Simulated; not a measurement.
# O3PdSr2, ωPBEh: a self-consistent calculation at fixed positions

Program: an electronic-structure code (development build), plane waves with its own PAW datasets. The cell is strained, with displaced atoms. It was generated, and needn't be a real material.

## Input

Lengths are in Å, energies in eV and positions fractional. Keys for the starting density, mixing and convergence are left out.

```yaml
crystal:
  lattice:
    - [1.0e-06, 3.560744, 0.000217]
    - [4.027364, 1.0e-06, 0.001039]
    - [2.012008, 1.779978, -6.48804]
  atoms:
    - { symbol: O, position: [0.001008, 0.477842, 0.006643] }
    - { symbol: Pd, position: [0.972864, 0.01153, 0.004464], spin: 1.0 }
    - { symbol: O, position: [0.160029, 0.162549, 0.675389] }
    - { symbol: O, position: [0.839752, 0.83563, 0.321192] }
    - { symbol: Sr, position: [0.329952, 0.346106, 0.304108] }
    - { symbol: Sr, position: [0.665545, 0.637252, 0.690668] }
kpoints:
  mp_grid: { grid: [3, 3, 2], shift: [0, 0, 0] }
magnetization:
  spin_polarized: true
scf:
  occupations: { method: fermi_dirac, width: 0.0236 }
hamiltonian:
  pseudopotentials: { kind: paw }
  xc: wpbeh
basis:
  ecutwfc: 420
```

## Result

The hybrid ran on the mesh above. Its free energy and density were then corrected to a 5×5×3 mesh, by adding the change that a PBE run showed between the two meshes.

- Free energy: -15772.1372 eV per cell, -2628.6895 eV per atom (its zero depends on the PAW datasets)
- Valence electrons: 56
- k-points at the start of the run: 10
- Spin: collinear, with every site's spin moment under 0.01 μB

Electrons near each atom are the smooth valence density's integral over a sphere (radii in Å: O 0.95, Pd 1.40, Sr 1.40). The spheres may overlap, only waves up to 11 Å⁻¹ are summed, and the values aren't ionic charges.

| Atom | Electrons |
|---|---|
| O 1 | 5.74 |
| Pd 2 | 17.58 |
| O 3 | 5.65 |
| O 4 | 5.67 |
| Sr 5 | 8.10 |
| Sr 6 | 8.08 |

Long-wave Fourier components of the smooth valence density, as the integral over the cell of the density times exp(-iG·r), in electrons:

| h k l | d, Å | Re | Im |
|---|---|---|---|
| 0 0 1 | 6.489 | 11.2 | -0.84 |
| 0 1 0 | 3.847 | 6.51 | -2.07 |
| 0 1 1 | 3.846 | 7.64 | -2.19 |
| 1 0 0 | 3.434 | 17.3 | 2.03 |
| 1 0 1 | 3.434 | 15.6 | 1.42 |
| 0 0 2 | 3.244 | 3.43 | -1.46 |
| 0 1 -1 | 2.948 | 6.70 | -0.97 |
| 0 1 2 | 2.947 | 6.77 | -1.21 |
| 1 0 -1 | 2.749 | 14.4 | 2.32 |
| 1 0 2 | 2.749 | 14.1 | 1.02 |
| 1 1 1 | 2.668 | 22.6 | 1.17 |
| 1 -1 0 | 2.668 | 22.3 | 2.78 |
| 1 1 0 | 2.468 | -0.54 | 0.24 |
| 1 -1 1 | 2.467 | 0.41 | 2.79 |

This state isn't known to be the ground state.
